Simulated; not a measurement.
# Ba2RuHO6, PBE +U: a self-consistent calculation at fixed positions

Program: an electronic-structure code (development build), plane waves with its own PAW datasets. The cell is a known structure type with other elements put in, at an estimated volume. It was generated, and needn't be a real material.

## Input

Lengths are in Å, energies in eV and positions fractional. Keys for the starting density, mixing and convergence are left out.

```yaml
crystal:
  lattice:
    - [0.0, 5.472728, 0.0]
    - [5.472728, 0.0, 0.0]
    - [2.736364, 2.736364, -4.247162]
  atoms:
    - { symbol: Ba, position: [0.75, 0.25, 0.5] }
    - { symbol: Ba, position: [0.25, 0.75, 0.5] }
    - { symbol: Ru, position: [0.0, 0.0, 0.0] }
    - { symbol: H, position: [0.5, 0.5, 0.0] }
    - { symbol: O, position: [0.238, 0.272, 0.0] }
    - { symbol: O, position: [0.272, 0.762, 0.0] }
    - { symbol: O, position: [0.762, 0.728, 0.0] }
    - { symbol: O, position: [0.728, 0.238, 0.0] }
    - { symbol: O, position: [0.28, 0.28, 0.44] }
    - { symbol: O, position: [0.72, 0.72, 0.56] }
kpoints:
  mp_grid: { grid: [4, 4, 4], shift: [0.0, 0.0, 0.0] }
magnetization:
  spin_polarized: true
scf:
  occupations: { method: fermi_dirac }
hamiltonian:
  pseudopotentials: { kind: paw }
  xc: pbe
  hubbard:
    projectors: all-electron-ortho-atomic
    sites: [{ species: Ru, l: d, u_eff: 1.53 }]
    double_counting: amf
basis:
  ecutwfc: 420
```

## Result

- Free energy: -21194.6667 eV per cell, -2119.4667 eV per atom (its zero depends on the PAW datasets)
- Energy extrapolated to zero smearing: -21194.5826 eV per cell
- Valence electrons: 73
- k-points at the start of the run: 36 (the crystal's symmetry wasn't imposed)
- Spin: collinear
- Total spin moment of the cell: about 1.0 μB

Electrons near each atom are the smooth valence density's integral over a sphere (radii in Å: Ba 1.40, Ru 1.40, H 0.66, O 0.95). The spheres may overlap, only waves up to 11 Å⁻¹ are summed, and the values aren't ionic charges. The spin moments are the program's own, from other spheres that don't overlap.

| Atom | Electrons | Spin moment, μB |
|---|---|---|
| Ba 1 | 7.43 | 0.00 |
| Ba 2 | 7.43 | 0.00 |
| Ru 3 | 15.29 | 0.45 |
| H 4 | 0.31 | 0.00 |
| O 5 | 5.53 | 0.10 |
| O 6 | 5.53 | 0.10 |
| O 7 | 5.53 | 0.10 |
| O 8 | 5.53 | 0.10 |
| O 9 | 5.47 | -0.04 |
| O 10 | 5.47 | -0.04 |

Eigenvalues of the Hubbard occupation matrices (spin up; spin down):

- Ru 3 4d: 0.52 0.57 0.62 0.86 0.86; 0.51 0.55 0.57 0.62 0.62

Long-wave Fourier components of the smooth valence density, as its integral over the cell times exp(-iG·r), in electrons:

| h k l | d, Å | Re | Im |
|---|---|---|---|
| 0 1 0 | 4.601 | 9.03 | 0.00 |
| 0 1 1 | 4.601 | 9.03 | 0.00 |
| 1 0 0 | 4.601 | 9.03 | 0.00 |
| 1 0 1 | 4.601 | 9.03 | 0.00 |
| 0 0 1 | 4.247 | 12.3 | 0.00 |
| 1 1 1 | 3.870 | 11.7 | 0.00 |
| 1 -1 0 | 3.870 | 11.7 | 0.00 |
| 1 1 0 | 2.861 | 7.43 | 0.00 |
| 1 1 2 | 2.861 | 7.43 | 0.00 |
| 1 -1 1 | 2.861 | 7.43 | 0.00 |
| 1 -1 -1 | 2.861 | 7.43 | 0.00 |
| 0 2 1 | 2.736 | 6.84 | 0.00 |
| 2 0 1 | 2.736 | 6.84 | 0.00 |
| 0 1 2 | 2.515 | 11.2 | 0.00 |

This state isn't known to be the ground state.
